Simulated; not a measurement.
# NiO2H2, PBE: a self-consistent calculation at fixed positions

Program: an electronic-structure code (development build), plane waves with its own PAW datasets. The cell is strained, with displaced atoms. It was generated, and needn't be a real material.

## Input

Lengths are in Å, energies in eV and positions fractional. Keys for the starting density, mixing and convergence are left out.

```yaml
crystal:
  lattice:
    - [3.131927, -0.014125, 0.002355]
    - [-1.578196, 2.749304, 0.014565]
    - [0.003468, 0.026776, 4.596946]
  atoms:
    - { symbol: Ni, position: [0.004284, 0.020304, 0.003575] }
    - { symbol: O, position: [0.352891, 0.687877, 0.209755] }
    - { symbol: O, position: [0.664978, 0.337896, 0.790873] }
    - { symbol: H, position: [0.302297, 0.636712, 0.463591] }
    - { symbol: H, position: [0.656705, 0.324899, 0.543103] }
kpoints:
  mp_grid: { grid: [7, 7, 4], shift: [0.0, 0.0, 0.5] }
magnetization:
  spin_polarized: false
scf:
  occupations: { method: gaussian, width: 0.0264 }
hamiltonian:
  pseudopotentials: { kind: paw }
  xc: pbe
basis:
  ecutwfc: 420
```

## Result

- Free energy: -7003.8561 eV per cell, -1400.7712 eV per atom (its zero depends on the PAW datasets)
- Energy extrapolated to zero smearing: -7003.8555 eV per cell
- Valence electrons: 32
- k-points at the start of the run: 98
- Spin: not polarised

Electrons near each atom are the smooth valence density's integral over a sphere (radii in Å: Ni 1.38, O 0.95, H 0.66). The spheres may overlap, only waves up to 11 Å⁻¹ are summed, and the values aren't ionic charges.

| Atom | Electrons |
|---|---|
| Ni 1 | 17.85 |
| O 2 | 5.66 |
| O 3 | 5.68 |
| H 4 | 0.67 |
| H 5 | 0.72 |

Long-wave Fourier components of the smooth valence density, as its integral over the cell times exp(-iG·r), in electrons:

| h k l | d, Å | Re | Im |
|---|---|---|---|
| 0 0 1 | 4.597 | 17.0 | -0.32 |
| 0 1 0 | 2.742 | 8.58 | -1.40 |
| 1 -1 0 | 2.730 | 8.38 | 1.19 |
| 1 0 0 | 2.709 | 7.91 | -0.14 |
| 0 1 1 | 2.367 | 17.8 | -2.18 |
| 1 -1 -1 | 2.352 | 4.93 | 1.28 |
| 0 1 -1 | 2.343 | 4.96 | -0.66 |
| 1 -1 1 | 2.343 | 17.5 | 1.03 |
| 1 0 1 | 2.341 | 5.14 | -0.19 |
| 1 0 -1 | 2.327 | 17.0 | -0.24 |
| 0 0 2 | 2.298 | 6.01 | -0.53 |
| 0 1 2 | 1.772 | 12.9 | -2.00 |
| 1 -1 -2 | 1.762 | 9.33 | 1.37 |
| 1 0 2 | 1.759 | 9.81 | -0.70 |

This state isn't known to be the ground state.
